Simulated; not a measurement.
# Si2Os2Nd, r2SCAN: a self-consistent calculation at fixed positions

Program: an electronic-structure code (development build), plane waves with its own PAW datasets. The cell is disordered. It was generated, and needn't be a real material.

## Input

Lengths are in Å, energies in eV and positions fractional. Keys for the starting density, mixing and convergence are left out.

```yaml
crystal:
  lattice:
    - [5.06905, 0.564577, 0.13934]
    - [0.327841, 4.51108, -1.358825]
    - [0.144808, 0.259416, 4.157381]
  atoms:
    - { symbol: Si, position: [0.301412, 0.410579, 0.08816] }
    - { symbol: Si, position: [0.08944, 0.850615, 0.976256] }
    - { symbol: Os, position: [0.096304, 0.288467, 0.575278] }
    - { symbol: Os, position: [0.78395, 0.337163, 0.116782] }
    - { symbol: Nd, position: [0.64083, 0.935922, 0.53861] }
kpoints:
  mp_grid: { grid: [4, 4, 5], shift: [0.0, 0.0, 0.0] }
magnetization:
  spin_polarized: false
scf:
  occupations: { method: fermi_dirac, width: 0.0117 }
  lower_state_search: standard
hamiltonian:
  pseudopotentials: { kind: paw }
  xc: r2scan
basis:
  ecutwfc: 500
```

## Result

- Free energy: -31415.5058 eV per cell, -6283.1012 eV per atom (its zero depends on the PAW datasets)
- Energy extrapolated to zero smearing: -31415.5030 eV per cell
- Valence electrons: 54
- k-points at the start of the run: 42
- Spin: not polarised

Electrons near each atom are the smooth valence density's integral over a sphere (radii in Å: Si 1.40, Os 1.40, Nd 1.40). The spheres may overlap, only waves up to 11 Å⁻¹ are summed, and the values aren't ionic charges.

| Atom | Electrons |
|---|---|
| Si 1 | 3.81 |
| Si 2 | 3.39 |
| Os 3 | 15.00 |
| Os 4 | 15.05 |
| Nd 5 | 11.63 |

Long-wave Fourier components of the smooth valence density, as its integral over the cell times exp(-iG·r), in electrons:

| h k l | d, Å | Re | Im |
|---|---|---|---|
| 1 0 0 | 5.000 | 8.15 | 9.49 |
| 0 1 0 | 4.520 | -1.09 | -18.2 |
| 0 0 1 | 4.036 | -6.72 | -1.12 |
| 1 1 0 | 3.718 | -6.32 | -8.53 |
| 0 1 -1 | 3.451 | -6.26 | -4.94 |
| 1 0 1 | 3.325 | 6.73 | 6.73 |
| 1 -1 0 | 3.078 | -6.42 | 11.7 |
| 1 0 -1 | 2.983 | -7.36 | 3.53 |
| 1 1 -1 | 2.907 | 18.4 | 7.45 |
| 1 -1 1 | 2.778 | -12.6 | -8.80 |
| 0 1 1 | 2.705 | -8.34 | 3.51 |
| 1 1 1 | 2.589 | 12.7 | -8.32 |
| 2 0 0 | 2.500 | -5.37 | -8.71 |
| 2 1 0 | 2.385 | 0.59 | -1.52 |

This state isn't known to be the ground state.
